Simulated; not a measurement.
# Bi2Cd2I2Se4, r2SCAN: a self-consistent calculation at fixed positions

Program: an electronic-structure code (development build), plane waves with its own PAW datasets. The cell matches entry 4001496 of the Crystallography Open Database, at 0.984 times its volume per atom.

## Input

Lengths are in Å, energies in eV and positions fractional. Keys for the starting density, mixing and convergence are left out.

```yaml
crystal:
  lattice:
    - [0.0, 4.169197, 0.0]
    - [6.79235, -2.084598, 0.0]
    - [0.155698, 0.0, -10.13636]
  atoms:
    - { symbol: Bi, position: [0.28679, 0.57358, 0.31286] }
    - { symbol: Bi, position: [0.71321, 0.42642, 0.68714] }
    - { symbol: Cd, position: [0.0, 0.0, 0.5] }
    - { symbol: Cd, position: [0.0, 0.0, 0.0] }
    - { symbol: I, position: [0.36088, 0.72176, 0.9234] }
    - { symbol: I, position: [0.63912, 0.27824, 0.0766] }
    - { symbol: Se, position: [0.92128, 0.84256, 0.25835] }
    - { symbol: Se, position: [0.07872, 0.15744, 0.74165] }
    - { symbol: Se, position: [0.35803, 0.71606, 0.55798] }
    - { symbol: Se, position: [0.64197, 0.28394, 0.44202] }
kpoints:
  mp_grid: { grid: [5, 3, 2], shift: [0.0, 0.0, 0.5] }
magnetization:
  spin_polarized: false
scf:
  occupations: { method: fermi_dirac, width: 0.0108 }
  lower_state_search: "off"
hamiltonian:
  pseudopotentials: { kind: paw }
  xc: r2scan
basis:
  ecutwfc: 500
```

## Result

- Free energy: -78332.7401 eV per cell, -7833.2740 eV per atom (its zero depends on the PAW datasets)
- Energy extrapolated to zero smearing: -78332.7401 eV per cell
- Valence electrons: 168
- k-points at the start of the run: 15
- Spin: not polarised

Electrons near each atom are the smooth valence density's integral over a sphere (radii in Å: Bi 1.40, Cd 1.40, I 1.40, Se 1.40). The spheres may overlap, only waves up to 11 Å⁻¹ are summed, and the values aren't ionic charges.

| Atom | Electrons |
|---|---|
| Bi 1 | 12.67 |
| Bi 2 | 12.67 |
| Cd 3 | 18.62 |
| Cd 4 | 18.60 |
| I 5 | 15.14 |
| I 6 | 15.14 |
| Se 7 | 15.05 |
| Se 8 | 15.05 |
| Se 9 | 15.04 |
| Se 10 | 15.04 |

Long-wave Fourier components of the smooth valence density, as its integral over the cell times exp(-iG·r), in electrons:

| h k l | d, Å | Re | Im |
|---|---|---|---|
| 0 0 1 | 10.136 | -12.5 | 0.00 |
| 0 1 0 | 6.792 | 18.0 | 0.00 |
| 0 1 1 | 5.683 | 19.1 | 0.00 |
| 0 1 -1 | 5.603 | -1.98 | 0.00 |
| 0 0 2 | 5.068 | 27.0 | 0.00 |
| 0 1 2 | 4.092 | 11.4 | 0.00 |
| 0 1 -2 | 4.032 | 35.8 | 0.00 |
| 1 -1 0 | 3.986 | 17.1 | 0.00 |
| 1 0 0 | 3.986 | 17.1 | 0.00 |
| 1 -1 -1 | 3.715 | 11.3 | 0.00 |
| 1 0 1 | 3.715 | 11.3 | 0.00 |
| 1 -1 1 | 3.704 | -8.49 | 0.00 |
| 1 0 -1 | 3.704 | -8.49 | 0.00 |
| 0 2 0 | 3.396 | -12.1 | 0.00 |

This state isn't known to be the ground state.
